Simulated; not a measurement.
# KSe2In, PBE: a self-consistent calculation at fixed positions

Program: an electronic-structure code (development build), plane waves with its own PAW datasets. The cell is a known structure type with other elements put in, at an estimated volume. It was generated, and needn't be a real material.

## Input

Lengths are in Å, energies in eV and positions fractional. Keys for the starting density, mixing and convergence are left out.

```yaml
crystal:
  lattice:
    - [4.211046, 0.0, 0.0]
    - [-2.105523, 3.646881, 0.0]
    - [-2.105523, 1.215627, 7.382403]
  atoms:
    - { symbol: K, position: [0.5, 0.5, 0.5] }
    - { symbol: Se, position: [0.26, 0.74, 0.78] }
    - { symbol: Se, position: [0.74, 0.26, 0.22] }
    - { symbol: In, position: [0.0, 0.0, 0.0] }
kpoints:
  mp_grid: { grid: [5, 5, 3], shift: [0.0, 0.0, 0.5] }
magnetization:
  spin_polarized: false
scf:
  occupations: { method: gaussian, width: 0.1483 }
  lower_state_search: "off"
hamiltonian:
  pseudopotentials: { kind: paw }
  xc: pbe
basis:
  ecutwfc: 420
```

## Result

- Free energy: -18076.9784 eV per cell, -4519.2446 eV per atom (its zero depends on the PAW datasets)
- Energy extrapolated to zero smearing: -18076.9784 eV per cell
- Valence electrons: 54
- k-points at the start of the run: 24
- Spin: not polarised

Electrons near each atom are the smooth valence density's integral over a sphere (radii in Å: K 1.40, Se 1.40, In 1.40). The spheres may overlap, only waves up to 11 Å⁻¹ are summed, and the values aren't ionic charges.

| Atom | Electrons |
|---|---|
| K 1 | 7.89 |
| Se 2 | 14.95 |
| Se 3 | 14.95 |
| In 4 | 11.17 |

Long-wave Fourier components of the smooth valence density, as the integral over the cell of the density times exp(-iG·r), in electrons:

| h k l | d, Å | Re | Im |
|---|---|---|---|
| 0 0 1 | 7.382 | 9.28 | 0.00 |
| 0 0 2 | 3.691 | -8.19 | 0.00 |
| 0 1 0 | 3.598 | 1.25 | 0.00 |
| 1 0 0 | 3.598 | 1.25 | 0.00 |
| 1 -1 -1 | 3.598 | 1.25 | 0.00 |
| 0 1 1 | 3.464 | -9.57 | 0.00 |
| 1 0 -1 | 3.464 | -9.57 | 0.00 |
| 1 -1 0 | 3.464 | -9.57 | 0.00 |
| 0 1 -1 | 3.046 | 34.0 | 0.00 |
| 1 0 1 | 3.046 | 34.0 | 0.00 |
| 1 -1 -2 | 3.046 | 34.0 | 0.00 |
| 0 1 2 | 2.815 | -4.12 | 0.00 |
| 1 0 -2 | 2.815 | -4.12 | 0.00 |
| 1 -1 1 | 2.815 | -4.12 | 0.00 |

This state isn't known to be the ground state.
